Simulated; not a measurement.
# Pr2O6Na6, r2SCAN: a self-consistent calculation at fixed positions

Program: an electronic-structure code (development build), plane waves with its own PAW datasets. The cell is disordered. It was generated, and needn't be a real material.

## Input

Lengths are in Å, energies in eV and positions fractional. Keys for the starting density, mixing and convergence are left out.

```yaml
crystal:
  lattice:
    - [5.854093, -0.836174, 0.366638]
    - [1.165366, 6.450582, -0.025157]
    - [0.009313, -0.803941, 6.0378]
  atoms:
    - { symbol: Pr, position: [0.169569, 0.63703, 0.401554] }
    - { symbol: Pr, position: [0.968402, 0.493104, 0.88348] }
    - { symbol: O, position: [0.361744, 0.036818, 0.224805] }
    - { symbol: O, position: [0.908838, 0.375459, 0.248556] }
    - { symbol: O, position: [0.562301, 0.135829, 0.728191] }
    - { symbol: O, position: [0.418859, 0.097013, 0.487628] }
    - { symbol: O, position: [0.023422, 0.306278, 0.466571] }
    - { symbol: O, position: [0.313717, 0.335789, 0.115746] }
    - { symbol: Na, position: [0.720336, 0.809922, 0.659201] }
    - { symbol: Na, position: [0.084917, 0.063241, 0.67445] }
    - { symbol: Na, position: [0.632099, 0.750187, 0.216424] }
    - { symbol: Na, position: [0.978774, 0.032626, 0.214531] }
    - { symbol: Na, position: [0.612439, 0.388544, 0.508333] }
    - { symbol: Na, position: [0.317942, 0.81126, 0.917229] }
kpoints:
  mp_grid: { grid: [3, 3, 3], shift: [0.5, 0.0, 0.5] }
magnetization:
  spin_polarized: false
scf:
  occupations: { method: fermi_dirac }
  lower_state_search: standard
hamiltonian:
  pseudopotentials: { kind: paw }
  xc: r2scan
total_charge: 1
basis:
  ecutwfc: 500
```

## Result

- Free energy: -26231.9717 eV per cell, -1873.7123 eV per atom (its zero depends on the PAW datasets)
- Energy extrapolated to zero smearing: -26231.5821 eV per cell
- Valence electrons: 115
- k-points at the start of the run: 14
- Spin: not polarised

Electrons near each atom are the smooth valence density's integral over a sphere (radii in Å: Pr 1.40, O 0.95, Na 1.40). The spheres may overlap, only waves up to 11 Å⁻¹ are summed, and the values aren't ionic charges.

| Atom | Electrons |
|---|---|
| Pr 1 | 10.45 |
| Pr 2 | 10.37 |
| O 3 | 5.44 |
| O 4 | 5.55 |
| O 5 | 5.41 |
| O 6 | 5.44 |
| O 7 | 5.54 |
| O 8 | 5.35 |
| Na 9 | 8.50 |
| Na 10 | 8.45 |
| Na 11 | 8.37 |
| Na 12 | 8.49 |
| Na 13 | 8.49 |
| Na 14 | 8.43 |

Long-wave Fourier components of the smooth valence density, as its integral over the cell times exp(-iG·r), in electrons:

| h k l | d, Å | Re | Im |
|---|---|---|---|
| 0 1 0 | 6.489 | 3.22 | -2.47 |
| 0 0 1 | 6.014 | -13.0 | -7.42 |
| 1 0 0 | 5.898 | 7.38 | -5.96 |
| 0 1 -1 | 4.747 | 1.18 | 5.02 |
| 1 1 0 | 4.473 | -11.5 | -12.5 |
| 1 0 1 | 4.407 | -3.24 | -7.69 |
| 1 -1 0 | 4.264 | -6.35 | -1.27 |
| 0 1 1 | 4.137 | -2.82 | 13.0 |
| 1 0 -1 | 4.039 | 7.03 | -4.17 |
| 1 -1 1 | 3.760 | 2.69 | 0.14 |
| 1 1 -1 | 3.639 | 1.24 | -3.58 |
| 1 1 1 | 3.541 | -7.45 | -5.14 |
| 1 -1 -1 | 3.252 | -9.89 | 9.51 |
| 0 2 0 | 3.244 | -0.11 | 3.84 |

This state isn't known to be the ground state.
